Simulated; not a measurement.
# Sm2Au6, PBE: a self-consistent calculation at fixed positions

Program: an electronic-structure code (development build), plane waves with its own PAW datasets. The cell is disordered. It was generated, and needn't be a real material.

## Input

Lengths are in Å, energies in eV and positions fractional. Keys for the starting density, mixing and convergence are left out.

```yaml
crystal:
  lattice:
    - [6.204695, -0.282603, 0.537157]
    - [0.373419, 5.305526, 1.716379]
    - [0.700199, 0.658131, 5.487727]
  atoms:
    - { symbol: Sm, position: [0.946974, 0.754408, 0.888831] }
    - { symbol: Sm, position: [0.685873, 0.560873, 0.530392] }
    - { symbol: Au, position: [0.25017, 0.785855, 0.388754] }
    - { symbol: Au, position: [0.773924, 0.15753, 0.166838] }
    - { symbol: Au, position: [0.44139, 0.516646, 0.123878] }
    - { symbol: Au, position: [0.07556, 0.243824, 0.384933] }
    - { symbol: Au, position: [0.501042, 0.019787, 0.705675] }
    - { symbol: Au, position: [0.155152, 0.263831, 0.833097] }
kpoints:
  mp_grid: { grid: [3, 4, 4], shift: [0.5, 0.5, 0.5] }
magnetization:
  spin_polarized: false
scf:
  occupations: { method: fermi_dirac }
  lower_state_search: "off"
hamiltonian:
  pseudopotentials: { kind: paw }
  xc: pbe
basis:
  ecutwfc: 420
```

## Result

- Free energy: -95378.6661 eV per cell, -11922.3333 eV per atom (its zero depends on the PAW datasets)
- Energy extrapolated to zero smearing: -95377.8457 eV per cell
- Valence electrons: 146
- k-points at the start of the run: 24
- Spin: not polarised

Electrons near each atom are the smooth valence density's integral over a sphere (radii in Å: Sm 1.40, Au 1.40). The spheres may overlap, only waves up to 11 Å⁻¹ are summed, and the values aren't ionic charges.

| Atom | Electrons |
|---|---|
| Sm 1 | 13.73 |
| Sm 2 | 13.71 |
| Au 3 | 17.86 |
| Au 4 | 17.93 |
| Au 5 | 17.95 |
| Au 6 | 18.02 |
| Au 7 | 17.85 |
| Au 8 | 17.95 |

Long-wave Fourier components of the smooth valence density, as its integral over the cell times exp(-iG·r), in electrons:

| h k l | d, Å | Re | Im |
|---|---|---|---|
| 1 0 0 | 6.097 | 1.73 | -11.0 |
| 0 1 0 | 5.060 | 0.35 | -12.8 |
| 0 0 1 | 4.943 | -3.91 | -6.20 |
| 0 1 1 | 4.652 | -7.43 | 4.85 |
| 1 0 1 | 4.289 | 3.28 | 4.54 |
| 1 1 1 | 4.005 | 1.85 | -20.1 |
| 1 -1 0 | 3.975 | 3.48 | 14.8 |
| 1 1 0 | 3.817 | 4.91 | -11.8 |
| 1 0 -1 | 3.508 | 0.59 | 7.70 |
| 1 -1 -1 | 3.453 | -5.95 | 2.56 |
| 2 0 0 | 3.049 | 0.90 | -10.3 |
| 0 1 -1 | 2.965 | -0.37 | -15.4 |
| 2 0 1 | 2.868 | 19.0 | 35.1 |
| 1 -1 1 | 2.834 | 26.9 | 8.96 |

This state isn't known to be the ground state.
